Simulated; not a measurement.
# Sr2S4, a composed functional: a self-consistent calculation at fixed positions

Program: an electronic-structure code (development build), plane waves with its own PAW datasets. The cell is a known structure type with other elements put in, then strained and with its atoms displaced. It was generated, and needn't be a real material.

## Input

Lengths are in Å, energies in eV and positions fractional. Keys for the starting density, mixing and convergence are left out.

```yaml
crystal:
  lattice:
    - [-0.02473, 4.514601, -0.051827]
    - [4.600778, -2.281935, 0.001434]
    - [-0.400009, 2.345878, -7.615133]
  atoms:
    - { symbol: Sr, position: [0.117277, 0.757452, 0.753329] }
    - { symbol: Sr, position: [0.871706, 0.24873, 0.246555] }
    - { symbol: S, position: [0.80943, 0.817394, 0.482291] }
    - { symbol: S, position: [0.443189, 0.696749, 0.025258] }
    - { symbol: S, position: [0.198752, 0.194365, 0.533285] }
    - { symbol: S, position: [0.519938, 0.295089, 0.974118] }
kpoints:
  mp_grid: { grid: [5, 4, 3], shift: [0.5, 0.5, 0.0] }
magnetization:
  spin_polarized: false
scf:
  occupations: { method: fermi_dirac }
  lower_state_search: "off"
hamiltonian:
  pseudopotentials: { kind: paw }
  xc: { exchange: rpw86, correlation: none }
basis:
  ecutwfc: 420
```

## Result

- Free energy: -10665.8728 eV per cell, -1777.6455 eV per atom (its zero depends on the PAW datasets)
- Energy extrapolated to zero smearing: -10665.8727 eV per cell
- Valence electrons: 44
- k-points at the start of the run: 30
- Spin: not polarised

Electrons near each atom are the smooth valence density's integral over a sphere (radii in Å: Sr 1.40, S 1.32). The spheres may overlap, only waves up to 11 Å⁻¹ are summed, and the values aren't ionic charges.

| Atom | Electrons |
|---|---|
| Sr 1 | 8.02 |
| Sr 2 | 8.00 |
| S 3 | 5.52 |
| S 4 | 5.37 |
| S 5 | 5.52 |
| S 6 | 5.37 |

Long-wave Fourier components of the smooth valence density, as the integral over the cell of the density times exp(-iG·r), in electrons:

| h k l | d, Å | Re | Im |
|---|---|---|---|
| 0 0 1 | 7.590 | 0.35 | 0.55 |
| 0 1 0 | 4.583 | 0.97 | -0.18 |
| 0 1 -1 | 4.005 | 4.68 | -0.38 |
| 1 -1 1 | 3.967 | 3.01 | 0.91 |
| 1 0 1 | 3.899 | -0.12 | -0.47 |
| 1 0 0 | 3.898 | 3.92 | -0.62 |
| 1 -1 0 | 3.887 | -0.23 | -0.32 |
| 0 1 1 | 3.847 | -14.5 | 0.33 |
| 0 0 2 | 3.795 | 1.97 | -0.66 |
| 1 -1 2 | 3.234 | 14.8 | 0.12 |
| 1 0 2 | 3.155 | -12.2 | -0.91 |
| 1 0 -1 | 3.153 | -14.6 | -0.90 |
| 1 -1 -1 | 3.108 | -13.2 | -0.75 |
| 0 1 -2 | 2.991 | 0.46 | 0.12 |

This state isn't known to be the ground state.
